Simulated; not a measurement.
# Mn2F4, PBE0: a self-consistent calculation at fixed positions

Program: an electronic-structure code (development build), plane waves with its own PAW datasets. The cell is strained, with displaced atoms. It was generated, and needn't be a real material.

## Input

Lengths are in Å, energies in eV and positions fractional. Keys for the starting density, mixing and convergence are left out.

```yaml
crystal:
  lattice:
    - [4.90362, 0.02352, -0.128399]
    - [0.02352, 4.800067, -0.001058]
    - [-0.087219, -0.000719, 3.367591]
  atoms:
    - { symbol: Mn, position: [0.001948, 0.984281, 0.913688], spin: 4.5 }
    - { symbol: Mn, position: [0.489804, 0.487531, 0.472803], spin: -4.5 }
    - { symbol: F, position: [0.279799, 0.340015, 0.969904], spin: 0.0 }
    - { symbol: F, position: [0.253371, 0.772297, 0.477127], spin: 0.0 }
    - { symbol: F, position: [0.680483, 0.676307, 0.025633], spin: 0.0 }
    - { symbol: F, position: [0.864428, 0.136661, 0.522098], spin: 0.0 }
kpoints:
  mp_grid: { grid: [2, 2, 3], shift: [0, 0, 0] }
magnetization:
  spin_polarized: true
scf:
  occupations: { method: gaussian, width: 0.0139 }
hamiltonian:
  pseudopotentials: { kind: paw }
  xc: pbe0
basis:
  ecutwfc: 420
```

## Result

The hybrid ran on the mesh above. Its free energy and density were then corrected to a 4×4×5 mesh, by adding the change that a PBE run showed between the two meshes.

- Free energy: -11033.0357 eV per cell, -1838.8393 eV per atom (its zero depends on the PAW datasets)
- Valence electrons: 58
- k-points at the start of the run: 8
- Spin: collinear
- Total spin moment of the cell: about 0.0 μB

Electrons near each atom are the smooth valence density's integral over a sphere (radii in Å: Mn 1.40, F 0.96). The spheres may overlap, only waves up to 11 Å⁻¹ are summed, and the values aren't ionic charges. The spin moments are the program's own, from other spheres that don't overlap.

| Atom | Electrons | Spin moment, μB |
|---|---|---|
| Mn 1 | 15.00 | 3.52 |
| Mn 2 | 14.55 | -3.83 |
| F 3 | 6.78 | -0.03 |
| F 4 | 6.83 | -0.03 |
| F 5 | 6.77 | -0.03 |
| F 6 | 6.94 | 0.09 |

Long-wave Fourier components of the smooth valence density, as its integral over the cell times exp(-iG·r), in electrons:

| h k l | d, Å | Re | Im |
|---|---|---|---|
| 1 0 0 | 4.899 | 0.19 | -3.09 |
| 0 1 0 | 4.800 | -1.29 | 2.13 |
| 1 1 0 | 3.445 | 25.7 | 0.93 |
| 1 -1 0 | 3.412 | 26.6 | 5.80 |
| 0 0 1 | 3.364 | -1.45 | 3.92 |
| 1 0 -1 | 2.843 | 11.4 | -6.09 |
| 0 1 -1 | 2.755 | 6.50 | -6.31 |
| 0 1 1 | 2.755 | 11.1 | 7.60 |
| 1 0 1 | 2.708 | 11.9 | 8.78 |
| 1 1 -1 | 2.452 | -15.7 | -3.28 |
| 2 0 0 | 2.449 | 5.03 | 4.04 |
| 1 -1 -1 | 2.440 | 14.1 | -7.09 |
| 0 2 0 | 2.400 | 7.51 | 0.27 |
| 1 1 1 | 2.364 | -18.2 | 2.61 |

This state isn't known to be the ground state.
